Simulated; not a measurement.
# Yb2P4Ni4, PBE +U: a self-consistent calculation at fixed positions

Program: an electronic-structure code (development build), plane waves with its own PAW datasets. The cell matches entry 1538727 of the Crystallography Open Database, at 1.003 times its volume per atom.

## Input

Lengths are in Å, energies in eV and positions fractional. Keys for the starting density, mixing and convergence are left out.

```yaml
crystal:
  lattice:
    - [0.0, 0.0, 9.33526373]
    - [3.83751919, 0.0, 0.0]
    - [0.0, 3.83751919, 0.0]
  atoms:
    - { symbol: Yb, position: [0.0, 0.0, 0.0], spin: 1.0 }
    - { symbol: Yb, position: [0.5, 0.5, 0.5], spin: 1.0 }
    - { symbol: P, position: [0.375, 0.0, 0.0] }
    - { symbol: P, position: [0.875, 0.5, 0.5] }
    - { symbol: P, position: [0.125, 0.5, 0.5] }
    - { symbol: P, position: [0.625, 0.0, 0.0] }
    - { symbol: Ni, position: [0.25, 0.0, 0.5], spin: 2.0 }
    - { symbol: Ni, position: [0.75, 0.5, 0.0], spin: 2.0 }
    - { symbol: Ni, position: [0.25, 0.5, 0.0], spin: 2.0 }
    - { symbol: Ni, position: [0.75, 0.0, 0.5], spin: 2.0 }
kpoints:
  mp_grid: { grid: [2, 5, 5], shift: [0.0, 0.5, 0.5] }
magnetization:
  spin_polarized: true
scf:
  occupations: { method: fermi_dirac, width: 0.023 }
hamiltonian:
  pseudopotentials: { kind: paw }
  xc: pbe
  hubbard:
    projectors: all-electron-ortho-atomic
    sites:
      - { species: Ni, l: d, u_eff: 1.96 }
      - { species: Yb, l: f, u_eff: 4.36 }
basis:
  ecutwfc: 420
```

## Result

- Free energy: -53976.1446 eV per cell, -5397.6145 eV per atom (its zero depends on the PAW datasets)
- Energy extrapolated to zero smearing: -53976.1364 eV per cell
- Valence electrons: 140
- k-points at the start of the run: 12
- Spin: collinear, with every site's spin moment under 0.01 μB

Electrons near each atom are the smooth valence density's integral over a sphere (radii in Å: Yb 1.40, P 1.39, Ni 1.38). The spheres may overlap, only waves up to 11 Å⁻¹ are summed, and the values aren't ionic charges.

| Atom | Electrons |
|---|---|
| Yb 1 | 22.29 |
| Yb 2 | 22.29 |
| P 3 | 5.07 |
| P 4 | 5.07 |
| P 5 | 5.07 |
| P 6 | 5.07 |
| Ni 7 | 18.31 |
| Ni 8 | 18.31 |
| Ni 9 | 18.31 |
| Ni 10 | 18.31 |

Long-wave Fourier components of the smooth valence density, as its integral over the cell times exp(-iG·r), in electrons:

| h k l | d, Å | Re | Im |
|---|---|---|---|
| 2 0 0 | 4.668 | -23.4 | 0.00 |
| 1 0 1 | 3.549 | 29.4 | 0.00 |
| 1 0 -1 | 3.549 | 29.4 | 0.00 |
| 1 1 0 | 3.549 | 29.4 | 0.00 |
| 1 -1 0 | 3.549 | 29.4 | 0.00 |
| 0 1 1 | 2.713 | -15.5 | 0.00 |
| 0 1 -1 | 2.713 | -15.5 | 0.00 |
| 3 0 1 | 2.417 | 31.1 | 0.00 |
| 3 0 -1 | 2.417 | 31.1 | 0.00 |
| 3 1 0 | 2.417 | 31.1 | 0.00 |
| 3 -1 0 | 2.417 | 31.1 | 0.00 |
| 2 1 1 | 2.346 | 75.1 | 0.00 |
| 2 1 -1 | 2.346 | 75.1 | 0.00 |
| 2 -1 1 | 2.346 | 75.1 | 0.00 |

This state isn't known to be the ground state.
